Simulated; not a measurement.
# Gd2Li2S4, PBE: a self-consistent calculation at fixed positions

Program: an electronic-structure code (development build), plane waves with its own PAW datasets. The cell is a known structure type with other elements put in, at an estimated volume. It was generated, and needn't be a real material.

## Input

Lengths are in Å, energies in eV and positions fractional. Keys for the starting density, mixing and convergence are left out.

```yaml
crystal:
  lattice:
    - [1.91969414, 1.10833634, 6.41997927]
    - [-1.91969314, 3.32501001, 0.0]
    - [5.75908043, -1.10833634, -6.41997927]
  atoms:
    - { symbol: Gd, position: [0.0, 0.5, 0.5] }
    - { symbol: Gd, position: [0.5, 0.5, 0.0] }
    - { symbol: Li, position: [0.0, 0.0, 0.0] }
    - { symbol: Li, position: [0.5, 0.0, 0.5] }
    - { symbol: S, position: [0.4852, 0.7574, 0.7574] }
    - { symbol: S, position: [0.9852, 0.7574, 0.2574] }
    - { symbol: S, position: [0.0148, 0.2426, 0.7426] }
    - { symbol: S, position: [0.5148, 0.2426, 0.2426] }
kpoints:
  mp_grid: { grid: [4, 6, 3], shift: [0.0, 0.0, 0.0] }
magnetization:
  spin_polarized: true
scf:
  occupations: { method: gaussian, width: 0.0516 }
hamiltonian:
  pseudopotentials: { kind: paw }
  xc: pbe
basis:
  ecutwfc: 420
```

## Result

- Free energy: -22696.2810 eV per cell, -2837.0351 eV per atom (its zero depends on the PAW datasets)
- Energy extrapolated to zero smearing: -22696.2810 eV per cell
- Valence electrons: 66
- k-points at the start of the run: 38 (the crystal's symmetry wasn't imposed)
- Spin: collinear
- Total spin moment of the cell: about 0.0 μB

Electrons near each atom are the smooth valence density's integral over a sphere (radii in Å: Gd 1.40, Li 1.40, S 1.32). The spheres may overlap, only waves up to 11 Å⁻¹ are summed, and the values aren't ionic charges. The spin moments are the program's own, from other spheres that don't overlap.

| Atom | Electrons | Spin moment, μB |
|---|---|---|
| Gd 1 | 15.87 | -6.85 |
| Gd 2 | 15.87 | 6.85 |
| Li 3 | 2.41 | 0.00 |
| Li 4 | 2.41 | 0.00 |
| S 5 | 5.47 | 0.00 |
| S 6 | 5.47 | 0.00 |
| S 7 | 5.47 | 0.00 |
| S 8 | 5.47 | 0.00 |

Long-wave Fourier components of the smooth valence density, as its integral over the cell times exp(-iG·r), in electrons:

| h k l | d, Å | Re | Im |
|---|---|---|---|
| 1 0 -1 | 6.420 | -28.8 | 0.00 |
| 0 1 0 | 3.276 | -18.0 | 0.00 |
| 1 0 1 | 3.276 | -18.0 | 0.00 |
| 0 1 -2 | 3.276 | -18.0 | 0.00 |
| 2 0 -2 | 3.210 | 14.3 | 0.00 |
| 1 1 -1 | 3.143 | 13.7 | 0.00 |
| 0 0 2 | 3.143 | 13.7 | 0.00 |
| 1 -1 1 | 3.143 | 13.7 | 0.00 |
| 1 -1 -1 | 2.736 | 31.5 | 0.00 |
| 2 0 0 | 2.736 | 31.5 | 0.00 |
| 1 1 -3 | 2.736 | 31.5 | 0.00 |
| 2 1 -2 | 2.517 | -12.5 | 0.00 |
| 1 0 -3 | 2.517 | -12.5 | 0.00 |
| 2 -1 0 | 2.517 | -12.5 | 0.00 |

This state isn't known to be the ground state.
